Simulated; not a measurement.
# RbO2Ce, PBE: a self-consistent calculation at fixed positions

Program: an electronic-structure code (development build), plane waves with its own PAW datasets. The cell is a known structure type with other elements put in, then strained and with its atoms displaced. It was generated, and needn't be a real material.

## Input

Lengths are in Å, energies in eV and positions fractional. Keys for the starting density, mixing and convergence are left out.

```yaml
crystal:
  lattice:
    - [3.567591, 0.00547, 0.00687]
    - [-1.779058, 3.073034, -0.001905]
    - [-1.76945, 1.025805, 6.621574]
  atoms:
    - { symbol: Rb, position: [0.018736, 0.988071, 0.039257] }
    - { symbol: O, position: [0.288275, 0.810967, 0.696375] }
    - { symbol: O, position: [0.814513, 0.23882, 0.342453] }
    - { symbol: Ce, position: [0.509763, 0.524991, 0.452862] }
kpoints:
  mp_grid: { grid: [6, 6, 3], shift: [0.0, 0.0, 0.0] }
magnetization:
  spin_polarized: false
scf:
  occupations: { method: fermi_dirac }
  lower_state_search: "off"
hamiltonian:
  pseudopotentials: { kind: paw }
  xc: pbe
basis:
  ecutwfc: 420
```

## Result

- Free energy: -10981.3198 eV per cell, -2745.3300 eV per atom (its zero depends on the PAW datasets)
- Energy extrapolated to zero smearing: -10981.2284 eV per cell
- Valence electrons: 33
- k-points at the start of the run: 56
- Spin: not polarised

Electrons near each atom are the smooth valence density's integral over a sphere (radii in Å: Rb 1.40, O 0.95, Ce 1.40). The spheres may overlap, only waves up to 11 Å⁻¹ are summed, and the values aren't ionic charges.

| Atom | Electrons |
|---|---|
| Rb 1 | 7.53 |
| O 2 | 5.52 |
| O 3 | 5.81 |
| Ce 4 | 9.63 |

Long-wave Fourier components of the smooth valence density, as its integral over the cell times exp(-iG·r), in electrons:

| h k l | d, Å | Re | Im |
|---|---|---|---|
| 0 0 1 | 6.625 | -7.12 | -3.83 |
| 0 0 2 | 3.312 | 2.77 | 2.28 |
| 1 0 0 | 3.055 | 0.20 | -0.48 |
| 1 -1 -1 | 3.044 | 0.97 | 1.14 |
| 0 1 0 | 3.039 | 1.61 | 0.76 |
| 1 0 -1 | 2.948 | 0.03 | 0.61 |
| 1 -1 0 | 2.946 | 0.00 | 1.08 |
| 0 1 1 | 2.939 | 0.01 | 2.35 |
| 1 0 1 | 2.629 | 13.1 | -3.40 |
| 1 -1 -2 | 2.616 | 13.1 | -0.20 |
| 0 1 -1 | 2.614 | 12.8 | -0.73 |
| 1 -1 1 | 2.439 | 5.01 | -3.92 |
| 1 0 -2 | 2.435 | 6.01 | 2.46 |
| 0 1 2 | 2.434 | 4.49 | -4.36 |

This state isn't known to be the ground state.
